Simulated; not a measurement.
# Se4As4Nd4, PBE: a self-consistent calculation at fixed positions

Program: an electronic-structure code (development build), plane waves with its own PAW datasets. The cell is strained, with displaced atoms. It was generated, and needn't be a real material.

## Input

Lengths are in Å, energies in eV and positions fractional. Keys for the starting density, mixing and convergence are left out.

```yaml
crystal:
  lattice:
    - [4.13255, -0.01612, 0.120114]
    - [-0.016122, 3.977004, 0.038469]
    - [0.525151, 0.16817, 18.046912]
  atoms:
    - { symbol: Se, position: [0.239463, 0.710341, 0.183679] }
    - { symbol: Se, position: [0.261573, 0.765926, 0.681427] }
    - { symbol: Se, position: [0.729436, 0.25957, 0.811747] }
    - { symbol: Se, position: [0.757171, 0.291667, 0.307138] }
    - { symbol: As, position: [0.21053, 0.275225, 0.990867] }
    - { symbol: As, position: [0.264883, 0.216837, 0.492494] }
    - { symbol: As, position: [0.748663, 0.730891, 0.999023] }
    - { symbol: As, position: [0.779567, 0.749781, 0.498566] }
    - { symbol: Nd, position: [0.231652, 0.761728, 0.362634] }
    - { symbol: Nd, position: [0.270835, 0.75022, 0.863764] }
    - { symbol: Nd, position: [0.754642, 0.23176, 0.642452] }
    - { symbol: Nd, position: [0.695931, 0.212177, 0.146826] }
kpoints:
  mp_grid: { grid: [4, 5, 1], shift: [0.5, 0.0, 0.5] }
magnetization:
  spin_polarized: false
scf:
  occupations: { method: fermi_dirac }
  lower_state_search: "off"
hamiltonian:
  pseudopotentials: { kind: paw }
  xc: pbe
basis:
  ecutwfc: 420
```

## Result

- Free energy: -70634.9872 eV per cell, -5886.2489 eV per atom (its zero depends on the PAW datasets)
- Energy extrapolated to zero smearing: -70633.7725 eV per cell
- Valence electrons: 180
- k-points at the start of the run: 10
- Spin: not polarised

Electrons near each atom are the smooth valence density's integral over a sphere (radii in Å: Se 1.40, As 1.40, Nd 1.40). The spheres may overlap, only waves up to 11 Å⁻¹ are summed, and the values aren't ionic charges.

| Atom | Electrons |
|---|---|
| Se 1 | 15.12 |
| Se 2 | 15.10 |
| Se 3 | 15.09 |
| Se 4 | 15.08 |
| As 5 | 13.92 |
| As 6 | 13.90 |
| As 7 | 13.88 |
| As 8 | 13.89 |
| Nd 9 | 11.50 |
| Nd 10 | 11.51 |
| Nd 11 | 11.49 |
| Nd 12 | 11.51 |

Long-wave Fourier components of the smooth valence density, as its integral over the cell times exp(-iG·r), in electrons:

| h k l | d, Å | Re | Im |
|---|---|---|---|
| 0 0 1 | 18.021 | -0.01 | -0.44 |
| 0 0 2 | 9.011 | 4.33 | 1.77 |
| 0 0 3 | 6.007 | -0.68 | 3.04 |
| 0 0 4 | 4.505 | 12.1 | 9.25 |
| 1 0 0 | 4.127 | -0.16 | -0.27 |
| 1 0 1 | 4.075 | -1.81 | -2.14 |
| 0 1 0 | 3.976 | -3.06 | 0.61 |
| 1 0 -1 | 3.973 | -1.71 | 3.03 |
| 0 1 1 | 3.899 | -6.14 | 4.21 |
| 0 1 -1 | 3.867 | -6.53 | -5.40 |
| 1 0 2 | 3.838 | 4.12 | -1.06 |
| 1 0 -2 | 3.672 | 6.95 | -4.78 |
| 0 1 2 | 3.664 | 7.51 | 0.23 |
| 0 1 -2 | 3.612 | -2.65 | 7.08 |

This state isn't known to be the ground state.
